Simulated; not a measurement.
# P2Ag2Ba2, PBE: a self-consistent calculation at fixed positions

Program: an electronic-structure code (development build), plane waves with its own PAW datasets. The cell is a known structure type with other elements put in, then strained and with its atoms displaced. It was generated, and needn't be a real material.

## Input

Lengths are in Å, energies in eV and positions fractional. Keys for the starting density, mixing and convergence are left out.

```yaml
crystal:
  lattice:
    - [4.434249, 0.016492, 0.013944]
    - [-2.202842, 3.851902, 0.011179]
    - [0.02689, 0.040418, 8.609178]
  atoms:
    - { symbol: P, position: [0.372413, 0.649123, 0.263269] }
    - { symbol: P, position: [0.679089, 0.337797, 0.73845] }
    - { symbol: Ag, position: [0.328519, 0.666805, 0.746434] }
    - { symbol: Ag, position: [0.695086, 0.361066, 0.245638] }
    - { symbol: Ba, position: [0.978542, 0.993072, 0.975807] }
    - { symbol: Ba, position: [0.966469, 0.991452, 0.512374] }
kpoints:
  mp_grid: { grid: [5, 5, 2], shift: [0.0, 0.5, 0.0] }
magnetization:
  spin_polarized: false
scf:
  occupations: { method: fermi_dirac }
  lower_state_search: "off"
hamiltonian:
  pseudopotentials: { kind: paw }
  xc: pbe
basis:
  ecutwfc: 420
```

## Result

- Free energy: -28595.5176 eV per cell, -4765.9196 eV per atom (its zero depends on the PAW datasets)
- Energy extrapolated to zero smearing: -28595.5109 eV per cell
- Valence electrons: 68
- k-points at the start of the run: 26
- Spin: not polarised

Electrons near each atom are the smooth valence density's integral over a sphere (radii in Å: P 1.39, Ag 1.40, Ba 1.40). The spheres may overlap, only waves up to 11 Å⁻¹ are summed, and the values aren't ionic charges.

| Atom | Electrons |
|---|---|
| P 1 | 4.52 |
| P 2 | 4.59 |
| Ag 3 | 18.23 |
| Ag 4 | 18.19 |
| Ba 5 | 7.41 |
| Ba 6 | 7.44 |

Long-wave Fourier components of the smooth valence density, as the integral over the cell of the density times exp(-iG·r), in electrons:

| h k l | d, Å | Re | Im |
|---|---|---|---|
| 0 0 1 | 8.609 | -0.71 | 1.90 |
| 0 0 2 | 4.304 | -26.0 | -0.65 |
| 0 1 0 | 3.860 | -9.89 | 1.81 |
| 1 0 0 | 3.857 | -5.24 | 3.17 |
| 1 -1 0 | 3.833 | -7.18 | 1.43 |
| 0 1 1 | 3.534 | -18.7 | 2.56 |
| 1 0 1 | 3.533 | 21.5 | 0.06 |
| 0 1 -1 | 3.510 | 18.8 | -3.80 |
| 1 0 -1 | 3.507 | -21.0 | 0.53 |
| 1 -1 1 | 3.502 | -19.4 | -1.19 |
| 1 -1 -1 | 3.501 | 19.6 | -0.70 |
| 0 1 2 | 2.887 | 21.5 | 0.28 |
| 1 0 2 | 2.887 | 18.4 | 0.84 |
| 0 0 3 | 2.870 | 0.24 | 2.06 |

This state isn't known to be the ground state.
